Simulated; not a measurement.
# SnO3Ca, ωPBEh: a self-consistent calculation at fixed positions

Program: an electronic-structure code (development build), plane waves with its own PAW datasets. The cell matches entry 1541988 of the Crystallography Open Database, at 1.043 times its volume per atom.

## Input

Lengths are in Å, energies in eV and positions fractional. Keys for the starting density, mixing and convergence are left out.

```yaml
crystal:
  lattice:
    - [3.85388786, 0.0, 0.0]
    - [0.0, 3.85388786, 0.0]
    - [0.0, 0.0, 3.85388786]
  atoms:
    - { symbol: Sn, position: [0.0, 0.0, 0.0] }
    - { symbol: O, position: [0.0, 0.5, 0.5] }
    - { symbol: O, position: [0.5, 0.0, 0.5] }
    - { symbol: O, position: [0.5, 0.5, 0.0] }
    - { symbol: Ca, position: [0.5, 0.5, 0.5] }
kpoints:
  mp_grid: { grid: [3, 3, 3], shift: [0, 0, 0] }
magnetization:
  spin_polarized: false
scf:
  occupations: { method: fermi_dirac }
hamiltonian:
  pseudopotentials: { kind: paw }
  xc: wpbeh
basis:
  ecutwfc: 420
```

## Result

The hybrid ran on the mesh above. Its free energy and density were then corrected to a 5×5×5 mesh, by adding the change that a PBE run showed between the two meshes.

- Free energy: -9538.4326 eV per cell, -1907.6865 eV per atom (its zero depends on the PAW datasets)
- Valence electrons: 42
- k-points at the start of the run: 4
- Spin: not polarised

Electrons near each atom are the smooth valence density's integral over a sphere (radii in Å: Sn 1.40, O 0.95, Ca 1.40). The spheres may overlap, only waves up to 11 Å⁻¹ are summed, and the values aren't ionic charges.

| Atom | Electrons |
|---|---|
| Sn 1 | 11.82 |
| O 2 | 5.67 |
| O 3 | 5.67 |
| O 4 | 5.67 |
| Ca 5 | 10.56 |

Long-wave Fourier components of the smooth valence density, as the integral over the cell of the density times exp(-iG·r), in electrons:

| h k l | d, Å | Re | Im |
|---|---|---|---|
| 0 0 1 | 3.854 | -2.37 | 0.00 |
| 0 1 0 | 3.854 | -2.37 | 0.00 |
| 1 0 0 | 3.854 | -2.37 | 0.00 |
| 0 1 1 | 2.725 | 8.46 | 0.00 |
| 0 1 -1 | 2.725 | 8.46 | 0.00 |
| 1 0 1 | 2.725 | 8.46 | 0.00 |
| 1 0 -1 | 2.725 | 8.46 | 0.00 |
| 1 1 0 | 2.725 | 8.46 | 0.00 |
| 1 -1 0 | 2.725 | 8.46 | 0.00 |
| 1 1 1 | 2.225 | 12.2 | 0.00 |
| 1 1 -1 | 2.225 | 12.2 | 0.00 |
| 1 -1 1 | 2.225 | 12.2 | 0.00 |
| 1 -1 -1 | 2.225 | 12.2 | 0.00 |
| 0 0 2 | 1.927 | 17.0 | 0.00 |

This state isn't known to be the ground state.
